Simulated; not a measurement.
# B2Ir3Er, PBE: a self-consistent calculation at fixed positions

Program: an electronic-structure code (development build), plane waves with its own PAW datasets. The cell is disordered. It was generated, and needn't be a real material.

## Input

Lengths are in Å, energies in eV and positions fractional. Keys for the starting density, mixing and convergence are left out.

```yaml
crystal:
  lattice:
    - [4.211581, -0.322929, 0.30033]
    - [-0.433508, 4.410659, 0.570073]
    - [-0.199126, -0.35864, 4.424519]
  atoms:
    - { symbol: B, position: [0.534493, 0.865029, 0.63854] }
    - { symbol: B, position: [0.140982, 0.659135, 0.624626] }
    - { symbol: Ir, position: [0.390127, 0.845119, 0.090997] }
    - { symbol: Ir, position: [0.906272, 0.926095, 0.325211] }
    - { symbol: Ir, position: [0.241005, 0.206796, 0.687434] }
    - { symbol: Er, position: [0.762733, 0.414064, 0.008418] }
kpoints:
  mp_grid: { grid: [4, 4, 4], shift: [0.5, 0.0, 0.0] }
magnetization:
  spin_polarized: false
scf:
  occupations: { method: fermi_dirac }
  lower_state_search: "off"
hamiltonian:
  pseudopotentials: { kind: paw }
  xc: pbe
basis:
  ecutwfc: 420
```

## Result

- Free energy: -48201.1968 eV per cell, -8033.5328 eV per atom (its zero depends on the PAW datasets)
- Energy extrapolated to zero smearing: -48200.9268 eV per cell
- Valence electrons: 79
- k-points at the start of the run: 32
- Spin: not polarised

Electrons near each atom are the smooth valence density's integral over a sphere (radii in Å: B 1.15, Ir 1.40, Er 1.40). The spheres may overlap, only waves up to 11 Å⁻¹ are summed, and the values aren't ionic charges.

| Atom | Electrons |
|---|---|
| B 1 | 3.30 |
| B 2 | 3.13 |
| Ir 3 | 16.57 |
| Ir 4 | 16.73 |
| Ir 5 | 16.36 |
| Er 6 | 20.44 |

Long-wave Fourier components of the smooth valence density, as its integral over the cell times exp(-iG·r), in electrons:

| h k l | d, Å | Re | Im |
|---|---|---|---|
| 0 0 1 | 4.434 | 15.0 | -4.48 |
| 0 1 0 | 4.402 | 7.59 | -1.77 |
| 1 0 0 | 4.175 | 2.21 | 2.50 |
| 1 -1 0 | 3.314 | -0.27 | -9.25 |
| 0 1 1 | 3.218 | 2.84 | -8.47 |
| 1 0 1 | 3.104 | 3.00 | 7.94 |
| 0 1 -1 | 3.037 | -28.4 | 7.35 |
| 1 0 -1 | 2.979 | -20.9 | 14.1 |
| 1 1 0 | 2.807 | 2.04 | -16.1 |
| 1 -1 -1 | 2.668 | -23.7 | -13.0 |
| 1 -1 1 | 2.641 | -18.0 | -5.21 |
| 1 1 1 | 2.444 | 10.9 | -31.5 |
| 1 1 -1 | 2.305 | 3.85 | -8.46 |
| 0 0 2 | 2.217 | 5.41 | -8.07 |

This state isn't known to be the ground state.
